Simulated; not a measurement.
# Br2O4Sr2Bi2, ωPBEh: a self-consistent calculation at fixed positions

Program: an electronic-structure code (development build), plane waves with its own PAW datasets. The cell is a known structure type with other elements put in, at an estimated volume. It was generated, and needn't be a real material.

## Input

Lengths are in Å, energies in eV and positions fractional. Keys for the starting density, mixing and convergence are left out.

```yaml
crystal:
  lattice:
    - [5.730341, 0.0, 0.0]
    - [2.86517, -6.603607, 0.0]
    - [0.0, 0.0, -5.597628]
  atoms:
    - { symbol: Br, position: [0.7445, 0.511, 0.75] }
    - { symbol: Br, position: [0.2555, 0.489, 0.25] }
    - { symbol: O, position: [0.247, 0.0, 0.0] }
    - { symbol: O, position: [0.753, 0.0, 0.5] }
    - { symbol: O, position: [0.753, 0.0, 0.0] }
    - { symbol: O, position: [0.247, 0.0, 0.5] }
    - { symbol: Sr, position: [0.405, 0.19, 0.75] }
    - { symbol: Sr, position: [0.595, 0.81, 0.25] }
    - { symbol: Bi, position: [0.0739, 0.8522, 0.75] }
    - { symbol: Bi, position: [0.9261, 0.1478, 0.25] }
kpoints:
  mp_grid: { grid: [2, 2, 2], shift: [0, 0, 0] }
magnetization:
  spin_polarized: false
scf:
  occupations: { method: fermi_dirac }
hamiltonian:
  pseudopotentials: { kind: paw }
  xc: wpbeh
basis:
  ecutwfc: 420
```

## Result

The hybrid ran on the mesh above. Its free energy and density were then corrected to a 4×3×3 mesh, by adding the change that a PBE run showed between the two meshes.

- Free energy: -39715.8317 eV per cell, -3971.5832 eV per atom (its zero depends on the PAW datasets)
- Valence electrons: 88
- k-points at the start of the run: 6
- Spin: not polarised

Electrons near each atom are the smooth valence density's integral over a sphere (radii in Å: Br 1.40, O 0.95, Sr 1.40, Bi 1.40). The spheres may overlap, only waves up to 11 Å⁻¹ are summed, and the values aren't ionic charges.

| Atom | Electrons |
|---|---|
| Br 1 | 6.09 |
| Br 2 | 6.09 |
| O 3 | 5.74 |
| O 4 | 5.74 |
| O 5 | 5.74 |
| O 6 | 5.74 |
| Sr 7 | 8.15 |
| Sr 8 | 8.15 |
| Bi 9 | 12.75 |
| Bi 10 | 12.75 |

Long-wave Fourier components of the smooth valence density, as the integral over the cell of the density times exp(-iG·r), in electrons:

| h k l | d, Å | Re | Im |
|---|---|---|---|
| 0 1 0 | 6.604 | 32.4 | 0.00 |
| 1 0 0 | 5.257 | 8.59 | 0.00 |
| 1 1 0 | 5.257 | 8.59 | 0.00 |
| 0 1 1 | 4.270 | -5.34 | 0.00 |
| 0 1 -1 | 4.270 | 5.34 | 0.00 |
| 1 0 1 | 3.832 | 7.10 | 0.00 |
| 1 0 -1 | 3.832 | -7.10 | 0.00 |
| 1 1 1 | 3.832 | -7.10 | 0.00 |
| 1 1 -1 | 3.832 | 7.10 | 0.00 |
| 1 2 0 | 3.491 | 6.45 | 0.00 |
| 1 -1 0 | 3.491 | 6.45 | 0.00 |
| 0 2 0 | 3.302 | 13.5 | 0.00 |
| 1 2 1 | 2.962 | -29.9 | 0.00 |
| 1 2 -1 | 2.962 | 29.9 | 0.00 |

This state isn't known to be the ground state.
